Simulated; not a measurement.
# Si4Nb4Ir3, PBEsol: a self-consistent calculation at fixed positions

Program: an electronic-structure code (development build), plane waves with its own PAW datasets. The cell is a crystal's, with a point defect. It was generated, and needn't be a real material.

## Input

Lengths are in Å, energies in eV and positions fractional. Keys for the starting density, mixing and convergence are left out.

```yaml
crystal:
  lattice:
    - [6.277989, -0.149819, -0.005153]
    - [-0.088657, 3.751868, 0.020445]
    - [-0.005848, 0.039206, 7.268377]
  atoms:
    - { symbol: Si, position: [0.718678, 0.249247, 0.382105] }
    - { symbol: Si, position: [0.767927, 0.728251, 0.877265] }
    - { symbol: Si, position: [0.225934, 0.271998, 0.120042] }
    - { symbol: Si, position: [0.281567, 0.746299, 0.612443] }
    - { symbol: Nb, position: [0.969443, 0.246719, 0.682148] }
    - { symbol: Nb, position: [0.502346, 0.744844, 0.145283] }
    - { symbol: Nb, position: [0.470659, 0.293311, 0.825318] }
    - { symbol: Nb, position: [0.034468, 0.752904, 0.329544] }
    - { symbol: Ir, position: [0.329534, 0.230367, 0.430047] }
    - { symbol: Ir, position: [0.145835, 0.741909, 0.96011] }
    - { symbol: Ir, position: [0.657306, 0.739574, 0.553407] }
kpoints:
  mp_grid: { grid: [3, 5, 3], shift: [0.0, 0.0, 0.0] }
magnetization:
  spin_polarized: false
scf:
  occupations: { method: tetrahedron }
  lower_state_search: "off"
hamiltonian:
  pseudopotentials: { kind: paw }
  xc: pbesol
basis:
  ecutwfc: 420
```

## Result

- Free energy: -55870.5888 eV per cell, -5079.1444 eV per atom (its zero depends on the PAW datasets)
- Valence electrons: 119
- k-points at the start of the run: 23
- Spin: not polarised

Electrons near each atom are the smooth valence density's integral over a sphere (radii in Å: Si 1.40, Nb 1.40, Ir 1.40). The spheres may overlap, only waves up to 11 Å⁻¹ are summed, and the values aren't ionic charges.

| Atom | Electrons |
|---|---|
| Si 1 | 4.13 |
| Si 2 | 3.87 |
| Si 3 | 4.59 |
| Si 4 | 4.35 |
| Nb 5 | 11.37 |
| Nb 6 | 11.50 |
| Nb 7 | 11.49 |
| Nb 8 | 11.46 |
| Ir 9 | 16.54 |
| Ir 10 | 16.48 |
| Ir 11 | 16.50 |

Long-wave Fourier components of the smooth valence density, as its integral over the cell times exp(-iG·r), in electrons:

| h k l | d, Å | Re | Im |
|---|---|---|---|
| 0 0 1 | 7.268 | -11.7 | 3.81 |
| 1 0 0 | 6.273 | -6.91 | -14.5 |
| 1 0 -1 | 4.752 | 11.4 | -12.6 |
| 1 0 1 | 4.746 | -5.05 | -8.96 |
| 0 1 0 | 3.748 | -2.75 | 12.2 |
| 0 0 2 | 3.634 | 11.1 | 6.76 |
| 0 1 1 | 3.346 | 8.53 | 8.19 |
| 0 1 -1 | 3.317 | -13.7 | 13.3 |
| 1 -1 0 | 3.287 | 10.1 | -6.20 |
| 1 1 0 | 3.152 | -6.06 | 4.21 |
| 1 0 -2 | 3.146 | -19.6 | -10.2 |
| 1 0 2 | 3.143 | 10.4 | -1.19 |
| 2 0 0 | 3.136 | 9.56 | -8.84 |
| 1 -1 -1 | 3.006 | -13.9 | -3.06 |

This state isn't known to be the ground state.
